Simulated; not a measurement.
# Ba4Sb4Tl2, a composed functional: a self-consistent calculation at fixed positions

Program: an electronic-structure code (development build), plane waves with its own PAW datasets. The cell is a known structure type with other elements put in, at an estimated volume, with no exact symmetry. It was generated, and needn't be a real material.

## Input

Lengths are in Å, energies in eV and positions fractional. Keys for the starting density, mixing and convergence are left out.

```yaml
crystal:
  lattice:
    - [0.01954507, 0.14336953, 7.08825081]
    - [7.39141869, -3.60707821, 3.48876674]
    - [7.23272989, 3.3360147, -3.44872783]
  atoms:
    - { symbol: Ba, position: [0.323998, 0.063917, 0.651431] }
    - { symbol: Ba, position: [0.689875, 0.953565, 0.311484] }
    - { symbol: Ba, position: [0.221415, 0.655853, 0.061849] }
    - { symbol: Ba, position: [0.817525, 0.336986, 0.949866] }
    - { symbol: Sb, position: [0.269664, 0.821339, 0.392613] }
    - { symbol: Sb, position: [0.697834, 0.161082, 0.612916] }
    - { symbol: Sb, position: [0.208173, 0.389256, 0.818233] }
    - { symbol: Sb, position: [0.791777, 0.579355, 0.201365] }
    - { symbol: Tl, position: [0.230965, 0.493268, 0.495376] }
    - { symbol: Tl, position: [0.777084, 0.494028, 0.519182] }
kpoints:
  mp_grid: { grid: [4, 3, 3], shift: [0.5, 0.0, 0.5] }
magnetization:
  spin_polarized: false
scf:
  occupations: { method: gaussian, width: 0.0545 }
  lower_state_search: "off"
hamiltonian:
  pseudopotentials: { kind: paw }
  xc:
    exchange: { pbe: { weight: 1.0, kappa: 1.162, mu: 0.2214 } }
    correlation: pbesol
basis:
  ecutwfc: 420
```

## Result

- Free energy: -72828.1459 eV per cell, -7282.8146 eV per atom (its zero depends on the PAW datasets)
- Energy extrapolated to zero smearing: -72828.1434 eV per cell
- Valence electrons: 126
- k-points at the start of the run: 18
- Spin: not polarised

Electrons near each atom are the smooth valence density's integral over a sphere (radii in Å: Ba 1.40, Sb 1.40, Tl 1.40). The spheres may overlap, only waves up to 11 Å⁻¹ are summed, and the values aren't ionic charges.

| Atom | Electrons |
|---|---|
| Ba 1 | 7.41 |
| Ba 2 | 7.38 |
| Ba 3 | 7.37 |
| Ba 4 | 7.38 |
| Sb 5 | 13.20 |
| Sb 6 | 13.20 |
| Sb 7 | 13.35 |
| Sb 8 | 13.34 |
| Tl 9 | 11.59 |
| Tl 10 | 11.60 |

Long-wave Fourier components of the smooth valence density, as its integral over the cell times exp(-iG·r), in electrons:

| h k l | d, Å | Re | Im |
|---|---|---|---|
| 0 1 1 | 7.308 | 28.3 | 0.20 |
| 0 1 0 | 6.468 | -25.1 | -3.34 |
| 1 1 0 | 6.391 | -4.42 | 1.13 |
| 1 0 -1 | 6.358 | -1.77 | 1.83 |
| 0 0 1 | 6.277 | -25.9 | -0.57 |
| 1 0 0 | 5.114 | 2.34 | -0.86 |
| 1 1 -1 | 4.906 | 6.56 | 1.32 |
| 1 -1 -1 | 4.236 | 24.5 | 2.67 |
| 1 1 1 | 4.146 | -18.2 | -5.09 |
| 1 2 0 | 4.133 | 25.0 | 11.3 |
| 0 2 1 | 4.087 | -18.4 | -0.88 |
| 1 2 1 | 4.027 | -5.65 | -0.16 |
| 1 0 -2 | 4.016 | -21.5 | -8.56 |
| 1 -1 -2 | 4.002 | -1.46 | -1.95 |

This state isn't known to be the ground state.
